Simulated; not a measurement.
# Cu4S8Rh4, a composed functional +U: a self-consistent calculation at fixed positions

Program: an electronic-structure code (development build), plane waves with its own PAW datasets. The cell is a known structure type with other elements put in, at an estimated volume. It was generated, and needn't be a real material.

## Input

Lengths are in Å, energies in eV and positions fractional. Keys for the starting density, mixing and convergence are left out.

```yaml
crystal:
  lattice:
    - [6.024, 0.0, 0.0]
    - [0.0, 6.616031, 0.0]
    - [-0.92228, 0.0, 6.243371]
  atoms:
    - { symbol: Cu, position: [0.41213, 0.15632, 0.43792] }
    - { symbol: Cu, position: [0.58787, 0.65632, 0.06208] }
    - { symbol: Cu, position: [0.58787, 0.84368, 0.56208] }
    - { symbol: Cu, position: [0.41213, 0.34368, 0.93792] }
    - { symbol: S, position: [0.41032, 0.6154, 0.7179] }
    - { symbol: S, position: [0.58968, 0.1154, 0.7821] }
    - { symbol: S, position: [0.58968, 0.3846, 0.2821] }
    - { symbol: S, position: [0.41032, 0.8846, 0.2179] }
    - { symbol: S, position: [0.078, 0.22796, 0.5] }
    - { symbol: S, position: [0.922, 0.72796, 0.0] }
    - { symbol: S, position: [0.922, 0.77204, 0.5] }
    - { symbol: S, position: [0.078, 0.27204, 0.0] }
    - { symbol: Rh, position: [0.80692, 0.05128, 0.19726] }
    - { symbol: Rh, position: [0.19308, 0.55128, 0.30274] }
    - { symbol: Rh, position: [0.19308, 0.94872, 0.80274] }
    - { symbol: Rh, position: [0.80692, 0.44872, 0.69726] }
kpoints:
  mp_grid: { grid: [3, 3, 3], shift: [0.5, 0.0, 0.0] }
magnetization:
  spin_polarized: false
scf:
  occupations: { method: fermi_dirac }
  lower_state_search: "off"
hamiltonian:
  pseudopotentials: { kind: paw }
  xc:
    exchange: { pbe: { weight: 1.0, kappa: 1.084, mu: 0.162 } }
    correlation: lyp
  hubbard:
    projectors: all-electron-ortho-atomic
    sites: [{ species: Cu, l: d, u_eff: 6.04 }]
basis:
  ecutwfc: 420
```

## Result

- Free energy: -58982.9597 eV per cell, -3686.4350 eV per atom (its zero depends on the PAW datasets)
- Energy extrapolated to zero smearing: -58982.7840 eV per cell
- Valence electrons: 192
- k-points at the start of the run: 10
- Spin: not polarised

Electrons near each atom are the smooth valence density's integral over a sphere (radii in Å: Cu 1.40, S 1.32, Rh 1.40). The spheres may overlap, only waves up to 11 Å⁻¹ are summed, and the values aren't ionic charges.

| Atom | Electrons |
|---|---|
| Cu 1 | 19.22 |
| Cu 2 | 19.22 |
| Cu 3 | 19.22 |
| Cu 4 | 19.22 |
| S 5 | 5.47 |
| S 6 | 5.47 |
| S 7 | 5.47 |
| S 8 | 5.47 |
| S 9 | 5.30 |
| S 10 | 5.30 |
| S 11 | 5.30 |
| S 12 | 5.30 |
| Rh 13 | 15.98 |
| Rh 14 | 15.98 |
| Rh 15 | 15.98 |
| Rh 16 | 15.98 |

Eigenvalues of the Hubbard occupation matrices (for one spin):

- Cu 1 3d: 0.96 0.97 0.98 0.99 0.99
- Cu 2 3d: 0.96 0.97 0.98 0.99 0.99
- Cu 3 3d: 0.96 0.97 0.98 0.99 0.99
- Cu 4 3d: 0.96 0.97 0.98 0.99 0.99

Long-wave Fourier components of the smooth valence density, as its integral over the cell times exp(-iG·r), in electrons:

| h k l | d, Å | Re | Im |
|---|---|---|---|
| 1 0 0 | 5.959 | -38.3 | 0.00 |
| 0 1 1 | 4.541 | -17.3 | 0.00 |
| 0 1 -1 | 4.541 | -17.3 | 0.00 |
| 1 1 0 | 4.428 | -14.7 | 0.00 |
| 1 -1 0 | 4.428 | 14.7 | 0.00 |
| 1 1 -1 | 3.812 | 0.30 | 0.00 |
| 1 -1 -1 | 3.812 | 0.30 | 0.00 |
| 1 1 1 | 3.440 | 56.7 | 0.00 |
| 1 -1 1 | 3.440 | 56.7 | 0.00 |
| 0 2 0 | 3.308 | 3.48 | 0.00 |
| 0 0 2 | 3.122 | 8.27 | 0.00 |
| 2 0 0 | 2.980 | 4.25 | 0.00 |
| 1 0 -2 | 2.948 | -73.6 | 0.00 |
| 0 2 1 | 2.923 | -34.4 | 0.00 |

This state isn't known to be the ground state.
